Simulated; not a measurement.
# Ga4Cl4Sc4, r2SCAN: a self-consistent calculation at fixed positions

Program: an electronic-structure code (development build), plane waves with its own PAW datasets. The cell is a known structure type with other elements put in, then strained and with its atoms displaced. It was generated, and needn't be a real material.

## Input

Lengths are in Å, energies in eV and positions fractional. Keys for the starting density, mixing and convergence are left out.

```yaml
crystal:
  lattice:
    - [5.683164, 0.007267, -0.060639]
    - [0.017964, 13.910683, -0.134209]
    - [-0.042298, -0.037871, 3.804884]
  atoms:
    - { symbol: Ga, position: [0.025496, 0.318867, 0.02483] }
    - { symbol: Ga, position: [0.975936, 0.688087, 0.034941] }
    - { symbol: Ga, position: [0.543331, 0.174014, 0.359385] }
    - { symbol: Ga, position: [0.487365, 0.829437, 0.468314] }
    - { symbol: Cl, position: [0.184858, 0.423065, 0.982123] }
    - { symbol: Cl, position: [0.74271, 0.594792, 0.94427] }
    - { symbol: Cl, position: [0.790823, 0.080952, 0.52102] }
    - { symbol: Cl, position: [0.232887, 0.930671, 0.440616] }
    - { symbol: Sc, position: [0.262532, 0.156688, 0.936312] }
    - { symbol: Sc, position: [0.775663, 0.834718, 0.025843] }
    - { symbol: Sc, position: [0.757842, 0.335289, 0.428558] }
    - { symbol: Sc, position: [0.239595, 0.660566, 0.500011] }
kpoints:
  mp_grid: { grid: [3, 2, 5], shift: [0.0, 0.5, 0.5] }
magnetization:
  spin_polarized: false
scf:
  occupations: { method: fermi_dirac, width: 0.0153 }
  lower_state_search: "off"
hamiltonian:
  pseudopotentials: { kind: paw }
  xc: r2scan
basis:
  ecutwfc: 500
```

## Result

- Free energy: -28050.8030 eV per cell, -2337.5669 eV per atom (its zero depends on the PAW datasets)
- Energy extrapolated to zero smearing: -28050.7978 eV per cell
- Valence electrons: 124
- k-points at the start of the run: 15
- Spin: not polarised

Electrons near each atom are the smooth valence density's integral over a sphere (radii in Å: Ga 1.40, Cl 1.28, Sc 1.40). The spheres may overlap, only waves up to 11 Å⁻¹ are summed, and the values aren't ionic charges.

| Atom | Electrons |
|---|---|
| Ga 1 | 13.55 |
| Ga 2 | 13.21 |
| Ga 3 | 12.80 |
| Ga 4 | 12.63 |
| Cl 5 | 6.81 |
| Cl 6 | 6.52 |
| Cl 7 | 6.38 |
| Cl 8 | 6.36 |
| Sc 9 | 9.58 |
| Sc 10 | 9.65 |
| Sc 11 | 9.72 |
| Sc 12 | 9.55 |

Long-wave Fourier components of the smooth valence density, as its integral over the cell times exp(-iG·r), in electrons:

| h k l | d, Å | Re | Im |
|---|---|---|---|
| 0 1 0 | 13.909 | 2.46 | 0.47 |
| 0 2 0 | 6.954 | -34.5 | -0.91 |
| 1 0 0 | 5.682 | 6.07 | 2.38 |
| 1 1 0 | 5.264 | -19.8 | 0.78 |
| 1 -1 0 | 5.256 | -19.8 | 0.10 |
| 0 3 0 | 4.636 | 1.07 | -1.52 |
| 1 2 0 | 4.405 | -8.27 | -0.96 |
| 1 -2 0 | 4.395 | 5.40 | -6.64 |
| 0 0 1 | 3.804 | 3.84 | -14.4 |
| 0 1 -1 | 3.687 | -12.8 | 1.09 |
| 0 1 1 | 3.651 | -19.8 | -5.31 |
| 1 3 0 | 3.596 | 38.6 | -5.80 |
| 1 -3 0 | 3.588 | 38.2 | 2.70 |
| 0 4 0 | 3.477 | -32.1 | 0.42 |

This state isn't known to be the ground state.
